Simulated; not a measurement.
# N4P2Li2, r2SCAN: a self-consistent calculation at fixed positions

Program: an electronic-structure code (development build), plane waves with its own PAW datasets. The cell is a crystal's, with a point defect. It was generated, and needn't be a real material.

## Input

Lengths are in Å, energies in eV and positions fractional. Keys for the starting density, mixing and convergence are left out.

```yaml
crystal:
  lattice:
    - [0.065281, 4.611942, 0.03713]
    - [4.453875, 0.065281, 0.092897]
    - [2.187311, 2.309727, -3.40332]
  atoms:
    - { symbol: "N", position: [0.402315, 0.367118, 0.687266] }
    - { symbol: "N", position: [0.652346, 0.093369, 0.292577] }
    - { symbol: "N", position: [0.854395, 0.941489, 0.761617] }
    - { symbol: "N", position: [0.994946, 0.648577, 0.267926] }
    - { symbol: P, position: [0.001577, 0.955594, 0.995326] }
    - { symbol: Li, position: [0.777046, 0.278114, 0.466587] }
    - { symbol: P, position: [0.475657, 0.467051, 0.044824] }
    - { symbol: Li, position: [0.236907, 0.774103, 0.510157] }
kpoints:
  mp_grid: { grid: [5, 5, 5], shift: [0.5, 0.5, 0.0] }
magnetization:
  spin_polarized: false
scf:
  occupations: { method: fermi_dirac }
  lower_state_search: "off"
hamiltonian:
  pseudopotentials: { kind: paw }
  xc: r2scan
basis:
  ecutwfc: 500
```

## Result

- Free energy: -3461.9833 eV per cell, -432.7479 eV per atom (its zero depends on the PAW datasets)
- Energy extrapolated to zero smearing: -3461.9610 eV per cell
- Valence electrons: 36
- k-points at the start of the run: 63
- Spin: not polarised

Electrons near each atom are the smooth valence density's integral over a sphere (radii in Å: N 1.02, P 1.39, Li 1.40). The spheres may overlap, only waves up to 11 Å⁻¹ are summed, and the values aren't ionic charges.

| Atom | Electrons |
|---|---|
| N 1 | 4.76 |
| N 2 | 4.92 |
| N 3 | 5.16 |
| N 4 | 5.49 |
| P 5 | 7.90 |
| Li 6 | 7.15 |
| P 7 | 4.34 |
| Li 8 | 4.05 |

Long-wave Fourier components of the smooth valence density, as the integral over the cell of the density times exp(-iG·r), in electrons:

| h k l | d, Å | Re | Im |
|---|---|---|---|
| 1 0 0 | 3.866 | 1.63 | 4.00 |
| 0 1 0 | 3.817 | 1.96 | -0.30 |
| 1 0 1 | 3.812 | 3.93 | -1.86 |
| 0 1 1 | 3.676 | 2.48 | 2.90 |
| 0 0 1 | 3.466 | -2.72 | -1.04 |
| 1 1 1 | 3.248 | -0.77 | 2.72 |
| 1 -1 0 | 3.157 | 0.45 | -1.74 |
| 1 1 0 | 2.420 | 4.30 | 10.4 |
| 1 -1 1 | 2.356 | 2.54 | 9.09 |
| 1 1 2 | 2.323 | 5.17 | -9.39 |
| 1 -1 -1 | 2.312 | 6.93 | -8.14 |
| 2 0 1 | 2.305 | -2.67 | -1.89 |
| 0 2 1 | 2.225 | -4.26 | 1.26 |
| 0 1 -1 | 2.086 | -0.54 | 0.30 |

This state isn't known to be the ground state.
